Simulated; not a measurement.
# Be2Se2, a composed functional: a self-consistent calculation at fixed positions

Program: an electronic-structure code (development build), plane waves with its own PAW datasets. The cell is disordered. It was generated, and needn't be a real material.

## Input

Lengths are in Å, energies in eV and positions fractional. Keys for the starting density, mixing and convergence are left out.

```yaml
crystal:
  lattice:
    - [4.065727, -0.43083, -0.002268]
    - [-0.718996, 3.859743, 0.364825]
    - [0.174931, -0.079402, 4.572444]
  atoms:
    - { symbol: Be, position: [0.641372, 0.290868, 0.088737] }
    - { symbol: Be, position: [0.240766, 0.63125, 0.086024] }
    - { symbol: Se, position: [0.397569, 0.372304, 0.609596] }
    - { symbol: Se, position: [0.893185, 0.917293, 0.411718] }
kpoints:
  mp_grid: { grid: [5, 5, 4], shift: [0.5, 0.5, 0.0] }
magnetization:
  spin_polarized: false
scf:
  occupations: { method: fermi_dirac }
  lower_state_search: "off"
hamiltonian:
  pseudopotentials: { kind: paw }
  xc: { exchange: { slater: 0.36, b88: 0.64 }, correlation: pbe }
basis:
  ecutwfc: 420
```

## Result

- Free energy: -11041.7501 eV per cell, -2760.4375 eV per atom (its zero depends on the PAW datasets)
- Energy extrapolated to zero smearing: -11041.7221 eV per cell
- Valence electrons: 36
- k-points at the start of the run: 51
- Spin: not polarised

Electrons near each atom are the smooth valence density's integral over a sphere (radii in Å: Be 1.31, Se 1.40). The spheres may overlap, only waves up to 11 Å⁻¹ are summed, and the values aren't ionic charges.

| Atom | Electrons |
|---|---|
| Be 1 | 1.57 |
| Be 2 | 1.47 |
| Se 3 | 14.98 |
| Se 4 | 14.91 |

Long-wave Fourier components of the smooth valence density, as its integral over the cell times exp(-iG·r), in electrons:

| h k l | d, Å | Re | Im |
|---|---|---|---|
| 0 0 1 | 4.557 | -19.6 | 0.30 |
| 1 0 0 | 3.912 | -0.72 | 0.09 |
| 0 1 0 | 3.767 | 1.32 | -2.94 |
| 1 -1 0 | 3.216 | 21.6 | -0.17 |
| 1 0 1 | 3.063 | 6.98 | -10.7 |
| 0 1 1 | 3.030 | 5.16 | -8.23 |
| 1 0 -1 | 2.882 | -8.13 | 8.88 |
| 0 1 -1 | 2.792 | -9.75 | 10.4 |
| 1 -1 -1 | 2.653 | -17.9 | -1.36 |
| 1 -1 1 | 2.602 | -14.2 | 1.14 |
| 1 1 0 | 2.391 | 4.77 | 17.8 |
| 0 0 2 | 2.279 | 5.61 | -1.05 |
| 1 1 1 | 2.201 | -4.62 | -14.3 |
| 1 1 -1 | 2.043 | -2.16 | -11.4 |

This state isn't known to be the ground state.
